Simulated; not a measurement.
# Bi2Si2Cl2, BLYP: a self-consistent calculation at fixed positions

Program: an electronic-structure code (development build), plane waves with its own PAW datasets. The cell is a known structure type with other elements put in, then strained and with its atoms displaced. It was generated, and needn't be a real material.

## Input

Lengths are in Å, energies in eV and positions fractional. Keys for the starting density, mixing and convergence are left out.

```yaml
crystal:
  lattice:
    - [3.796127, -0.015023, -0.028491]
    - [-0.015023, 4.03637, 0.076389]
    - [-0.058765, 0.157557, 8.057892]
  atoms:
    - { symbol: Bi, position: [0.009849, 0.532103, 0.157043] }
    - { symbol: Bi, position: [0.495463, 0.004508, 0.861891] }
    - { symbol: Si, position: [0.027842, 0.982258, 0.016736] }
    - { symbol: Si, position: [0.535707, 0.510807, 0.997894] }
    - { symbol: Cl, position: [0.98974, 0.513092, 0.667551] }
    - { symbol: Cl, position: [0.505967, 0.984145, 0.342221] }
kpoints:
  mp_grid: { grid: [5, 5, 3], shift: [0.5, 0.0, 0.0] }
magnetization:
  spin_polarized: false
scf:
  occupations: { method: fermi_dirac, width: 0.1071 }
  lower_state_search: "off"
hamiltonian:
  pseudopotentials: { kind: paw }
  xc: blyp
basis:
  ecutwfc: 420
```

## Result

- Free energy: -28285.3823 eV per cell, -4714.2304 eV per atom (its zero depends on the PAW datasets)
- Energy extrapolated to zero smearing: -28285.3429 eV per cell
- Valence electrons: 52
- k-points at the start of the run: 38
- Spin: not polarised

Electrons near each atom are the smooth valence density's integral over a sphere (radii in Å: Bi 1.40, Si 1.40, Cl 1.28). The spheres may overlap, only waves up to 11 Å⁻¹ are summed, and the values aren't ionic charges.

| Atom | Electrons |
|---|---|
| Bi 1 | 13.66 |
| Bi 2 | 13.65 |
| Si 3 | 4.78 |
| Si 4 | 4.59 |
| Cl 5 | 6.17 |
| Cl 6 | 6.18 |

Long-wave Fourier components of the smooth valence density, as its integral over the cell times exp(-iG·r), in electrons:

| h k l | d, Å | Re | Im |
|---|---|---|---|
| 0 0 1 | 8.053 | 15.9 | -1.05 |
| 0 1 0 | 4.034 | 0.19 | 3.00 |
| 0 0 2 | 4.026 | -6.00 | 0.55 |
| 1 0 0 | 3.796 | 0.01 | -0.32 |
| 0 1 1 | 3.663 | 2.62 | 7.97 |
| 0 1 -1 | 3.553 | -1.06 | -6.27 |
| 1 0 -1 | 3.453 | -0.22 | 6.77 |
| 1 0 1 | 3.414 | -1.02 | -7.94 |
| 0 1 2 | 2.906 | 3.63 | 19.6 |
| 0 1 -2 | 2.797 | 0.42 | -19.9 |
| 1 0 -2 | 2.782 | -1.82 | 19.7 |
| 1 -1 0 | 2.775 | -18.8 | -1.86 |
| 1 1 0 | 2.754 | -18.5 | 1.41 |
| 1 0 2 | 2.742 | -2.13 | -19.2 |

This state isn't known to be the ground state.
